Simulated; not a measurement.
# AgSbLi2, HSE06: a self-consistent calculation at fixed positions

Program: an electronic-structure code (development build), plane waves with its own PAW datasets. The cell is a known structure type with other elements put in, at an estimated volume, with no exact symmetry. It was generated, and needn't be a real material.

## Input

Lengths are in Å, energies in eV and positions fractional. Keys for the starting density, mixing and convergence are left out.

```yaml
crystal:
  lattice:
    - [0.05748817, 3.21430915, 3.21482809]
    - [3.30209824, 0.00584254, 3.26647372]
    - [3.25692755, 3.22078409, 0.05101323]
  atoms:
    - { symbol: Ag, position: [0.785653, 0.74822, 0.745279] }
    - { symbol: Sb, position: [0.002036, 0.955015, 0.020755] }
    - { symbol: Li, position: [0.236993, 0.27646, 0.221937] }
    - { symbol: Li, position: [0.543038, 0.41575, 0.539862] }
kpoints:
  mp_grid: { grid: [3, 3, 3], shift: [0, 0, 0] }
magnetization:
  spin_polarized: false
scf:
  occupations: { method: gaussian, width: 0.0788 }
hamiltonian:
  pseudopotentials: { kind: paw }
  xc: hse06
basis:
  ecutwfc: 420
```

## Result

The hybrid ran on the mesh above. Its free energy and density were then corrected to a 5×5×5 mesh, by adding the change that a PBE run showed between the two meshes.

- Free energy: -14493.7538 eV per cell, -3623.4384 eV per atom (its zero depends on the PAW datasets)
- Valence electrons: 40
- k-points at the start of the run: 14
- Spin: not polarised

Electrons near each atom are the smooth valence density's integral over a sphere (radii in Å: Ag 1.40, Sb 1.40, Li 1.40). The spheres may overlap, only waves up to 11 Å⁻¹ are summed, and the values aren't ionic charges.

| Atom | Electrons |
|---|---|
| Ag 1 | 18.23 |
| Sb 2 | 13.30 |
| Li 3 | 2.83 |
| Li 4 | 2.71 |

Long-wave Fourier components of the smooth valence density, as the integral over the cell of the density times exp(-iG·r), in electrons:

| h k l | d, Å | Re | Im |
|---|---|---|---|
| 1 1 1 | 3.769 | 5.55 | -10.8 |
| 0 1 0 | 3.760 | 7.84 | 14.3 |
| 0 0 1 | 3.691 | 8.28 | 11.5 |
| 1 0 0 | 3.681 | 11.8 | 12.4 |
| 0 1 1 | 3.249 | -4.04 | 1.42 |
| 1 0 1 | 3.215 | -3.90 | -0.24 |
| 1 1 0 | 3.214 | -3.96 | 6.01 |
| 1 2 1 | 2.322 | 19.1 | 1.77 |
| 1 1 2 | 2.290 | 19.6 | -1.42 |
| 1 -1 0 | 2.281 | 18.6 | -4.99 |
| 0 1 -1 | 2.273 | 18.5 | 3.07 |
| 2 1 1 | 2.272 | 18.7 | -3.19 |
| 1 0 -1 | 2.250 | 19.1 | -1.85 |
| 1 2 2 | 1.975 | 5.37 | 7.88 |

This state isn't known to be the ground state.
